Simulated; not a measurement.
# Rh2Lu2, PBEsol: a self-consistent calculation at fixed positions

Program: an electronic-structure code (development build), plane waves with its own PAW datasets. The cell is strained, with displaced atoms. It was generated, and needn't be a real material.

## Input

Lengths are in Å, energies in eV and positions fractional. Keys for the starting density, mixing and convergence are left out.

```yaml
crystal:
  lattice:
    - [6.894965, -0.059221, 0.025242]
    - [-0.029611, 3.371345, 0.052639]
    - [0.012621, 0.052639, 3.277226]
  atoms:
    - { symbol: Rh, position: [0.232257, 0.538426, 0.437387], spin: 1, spin_axis: [1.0, 0.0, 0.0] }
    - { symbol: Rh, position: [0.75123, 0.41471, 0.549671], spin: 1, spin_axis: [1.0, 0.0, 0.0] }
    - { symbol: Lu, position: [0.01215, 0.994078, 0.023503] }
    - { symbol: Lu, position: [0.451144, 0.079682, 0.022872] }
kpoints:
  mp_grid: { grid: [3, 5, 6], shift: [0.0, 0.0, 0.0] }
magnetization:
  noncollinear: true
  spin_orbit: false
  spin_spiral: { q: [0.25, 0.0, 0.0] }
scf:
  occupations: { method: gaussian, width: 0.0456 }
hamiltonian:
  pseudopotentials: { kind: paw }
  xc: pbesol
basis:
  ecutwfc: 420
```

## Result

- Free energy: -41902.9286 eV per cell, -10475.7322 eV per atom (its zero depends on the PAW datasets)
- Energy extrapolated to zero smearing: -41902.9273 eV per cell
- Valence electrons: 84
- k-points at the start of the run: 46
- Spin: spinor wavefunctions, with every site's spin moment under 0.01 μB

Electrons near each atom are the smooth valence density's integral over a sphere (radii in Å: Rh 1.40, Lu 1.40). The spheres may overlap, only waves up to 11 Å⁻¹ are summed, and the values aren't ionic charges.

| Atom | Electrons |
|---|---|
| Rh 1 | 16.52 |
| Rh 2 | 16.13 |
| Lu 3 | 23.17 |
| Lu 4 | 23.14 |

Long-wave Fourier components of the smooth valence density, as the integral over the cell of the density times exp(-iG·r), in electrons:

| h k l | d, Å | Re | Im |
|---|---|---|---|
| 1 0 0 | 6.894 | 2.86 | -8.54 |
| 2 0 0 | 3.447 | 9.83 | 5.41 |
| 0 1 0 | 3.370 | 12.9 | -11.3 |
| 0 0 1 | 3.276 | 14.2 | -6.16 |
| 1 -1 0 | 3.049 | -4.15 | -13.5 |
| 1 1 0 | 3.007 | 7.16 | 4.07 |
| 1 0 1 | 2.968 | -8.73 | -7.40 |
| 1 0 -1 | 2.950 | 7.86 | -6.16 |
| 2 -1 0 | 2.431 | 36.3 | 9.94 |
| 2 1 0 | 2.389 | 45.1 | 4.00 |
| 0 1 1 | 2.387 | 43.1 | -7.27 |
| 2 0 1 | 2.384 | 42.0 | 4.50 |
| 2 0 -1 | 2.365 | 41.5 | 10.9 |
| 0 1 -1 | 2.312 | 39.4 | -1.10 |

This state isn't known to be the ground state.
